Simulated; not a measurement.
# As4Cu2Fe4, PBE: a self-consistent calculation at fixed positions

Program: an electronic-structure code (development build), plane waves with its own PAW datasets. The cell is a known structure type with other elements put in, then strained and with its atoms displaced. It was generated, and needn't be a real material.

## Input

Lengths are in Å, energies in eV and positions fractional. Keys for the starting density, mixing and convergence are left out.

```yaml
crystal:
  lattice:
    - [5.120738, -0.011926, 0.002234]
    - [-0.009511, 4.007242, -0.007814]
    - [0.003042, -0.013339, 6.954111]
  atoms:
    - { symbol: As, position: [0.24496, 0.526553, 0.770979] }
    - { symbol: As, position: [0.758365, 0.48336, 0.199134] }
    - { symbol: Cu, position: [0.999655, 0.978353, 0.015528] }
    - { symbol: Cu, position: [0.492679, 0.03609, 0.98198] }
    - { symbol: Fe, position: [0.220319, 0.476228, 0.157256] }
    - { symbol: Fe, position: [0.759385, 0.479172, 0.826067] }
    - { symbol: Fe, position: [0.985585, 0.535961, 0.520884] }
    - { symbol: Fe, position: [0.4963, 0.5214, 0.531784] }
    - { symbol: As, position: [0.235709, 0.988253, 0.374108] }
    - { symbol: As, position: [0.782637, 0.007576, 0.587725] }
kpoints:
  mp_grid: { grid: [4, 5, 3], shift: [0.0, 0.5, 0.0] }
magnetization:
  spin_polarized: false
scf:
  occupations: { method: fermi_dirac }
  lower_state_search: "off"
hamiltonian:
  pseudopotentials: { kind: paw }
  xc: pbe
basis:
  ecutwfc: 420
```

## Result

- Free energy: -50594.8110 eV per cell, -5059.4811 eV per atom (its zero depends on the PAW datasets)
- Energy extrapolated to zero smearing: -50594.6326 eV per cell
- Valence electrons: 162
- k-points at the start of the run: 31
- Spin: not polarised

Electrons near each atom are the smooth valence density's integral over a sphere (radii in Å: As 1.40, Cu 1.40, Fe 1.40). The spheres may overlap, only waves up to 11 Å⁻¹ are summed, and the values aren't ionic charges.

| Atom | Electrons |
|---|---|
| As 1 | 14.48 |
| As 2 | 14.10 |
| Cu 3 | 18.64 |
| Cu 4 | 18.51 |
| Fe 5 | 15.82 |
| Fe 6 | 15.86 |
| Fe 7 | 16.53 |
| Fe 8 | 16.24 |
| As 9 | 14.12 |
| As 10 | 14.35 |

Long-wave Fourier components of the smooth valence density, as its integral over the cell times exp(-iG·r), in electrons:

| h k l | d, Å | Re | Im |
|---|---|---|---|
| 0 0 1 | 6.954 | 6.13 | 4.01 |
| 1 0 0 | 5.121 | 8.25 | 0.20 |
| 1 0 1 | 4.125 | -15.0 | -7.52 |
| 1 0 -1 | 4.122 | 13.2 | 3.33 |
| 0 1 0 | 4.007 | -19.8 | 0.64 |
| 0 1 -1 | 3.478 | 22.3 | -0.89 |
| 0 0 2 | 3.477 | 27.0 | -11.5 |
| 0 1 1 | 3.466 | 17.9 | -14.7 |
| 1 -1 0 | 3.163 | -3.74 | -7.84 |
| 1 1 0 | 3.149 | 3.22 | 4.14 |
| 1 -1 1 | 2.883 | -14.3 | -9.44 |
| 1 0 2 | 2.878 | 7.14 | -2.99 |
| 1 0 -2 | 2.875 | -8.02 | 11.0 |
| 1 -1 -1 | 2.875 | 7.92 | -2.57 |

This state isn't known to be the ground state.
